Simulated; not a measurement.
# Ag2Sm2O4, PBE: a self-consistent calculation at fixed positions

Program: an electronic-structure code (development build), plane waves with its own PAW datasets. The cell is a known structure type with other elements put in, at an estimated volume. It was generated, and needn't be a real material.

## Input

Lengths are in Å, energies in eV and positions fractional. Keys for the starting density, mixing and convergence are left out.

```yaml
crystal:
  lattice:
    - [1.71588041, 0.99066169, 6.17892958]
    - [-1.71588041, 2.97199396, 0.0]
    - [5.14764124, -0.99066169, -6.17892958]
  atoms:
    - { symbol: Ag, position: [0.0, 0.0, 0.0], spin: 0.0 }
    - { symbol: Ag, position: [0.5, 0.0, 0.5], spin: 0.0 }
    - { symbol: Sm, position: [0.0, 0.5, 0.5], spin: 5.0 }
    - { symbol: Sm, position: [0.5, 0.5, 0.0], spin: 5.0 }
    - { symbol: O, position: [0.2182, 0.8909, 0.8909], spin: 0.0 }
    - { symbol: O, position: [0.7182, 0.8909, 0.3909], spin: 0.0 }
    - { symbol: O, position: [0.2818, 0.1091, 0.6091], spin: 0.0 }
    - { symbol: O, position: [0.7818, 0.1091, 0.1091], spin: 0.0 }
kpoints:
  mp_grid: { grid: [4, 6, 3], shift: [0.0, 0.0, 0.0] }
magnetization:
  spin_polarized: true
scf:
  occupations: { method: cold, width: 0.0112 }
hamiltonian:
  pseudopotentials: { kind: paw }
  xc: pbe
basis:
  ecutwfc: 420
```

## Result

- Free energy: -33945.1410 eV per cell, -4243.1426 eV per atom (its zero depends on the PAW datasets)
- Energy extrapolated to zero smearing: -33945.1410 eV per cell
- Valence electrons: 94
- k-points at the start of the run: 38 (the crystal's symmetry wasn't imposed)
- Spin: collinear
- Total spin moment of the cell: about 10.0 μB

Electrons near each atom are the smooth valence density's integral over a sphere (radii in Å: Ag 1.40, Sm 1.40, O 0.95). The spheres may overlap, only waves up to 11 Å⁻¹ are summed, and the values aren't ionic charges. The spin moments are the program's own, from other spheres that don't overlap.

| Atom | Electrons | Spin moment, μB |
|---|---|---|
| Ag 1 | 18.17 | -0.01 |
| Ag 2 | 18.17 | -0.01 |
| Sm 3 | 14.05 | 4.89 |
| Sm 4 | 14.05 | 4.89 |
| O 5 | 5.75 | -0.07 |
| O 6 | 5.75 | -0.07 |
| O 7 | 5.75 | -0.07 |
| O 8 | 5.75 | -0.07 |

Long-wave Fourier components of the smooth valence density, as its integral over the cell times exp(-iG·r), in electrons:

| h k l | d, Å | Re | Im |
|---|---|---|---|
| 1 0 -1 | 6.179 | -3.37 | 0.00 |
| 2 0 -2 | 3.090 | 33.6 | 0.00 |
| 0 1 0 | 2.934 | 21.5 | 0.00 |
| 1 0 1 | 2.934 | 21.5 | 0.00 |
| 0 1 -2 | 2.934 | 21.5 | 0.00 |
| 1 1 -1 | 2.830 | 43.9 | 0.00 |
| 0 0 2 | 2.830 | 43.9 | 0.00 |
| 1 -1 1 | 2.830 | 43.9 | 0.00 |
| 1 -1 -1 | 2.502 | 21.5 | 0.00 |
| 2 0 0 | 2.502 | 21.5 | 0.00 |
| 1 1 -3 | 2.502 | 21.5 | 0.00 |
| 1 0 -3 | 2.319 | -6.86 | 0.00 |
| 2 -1 0 | 2.319 | -6.86 | 0.00 |
| 2 1 -2 | 2.319 | -6.86 | 0.00 |

This state isn't known to be the ground state. An open f shell has many self-consistent states, and a run often ends in a higher one.
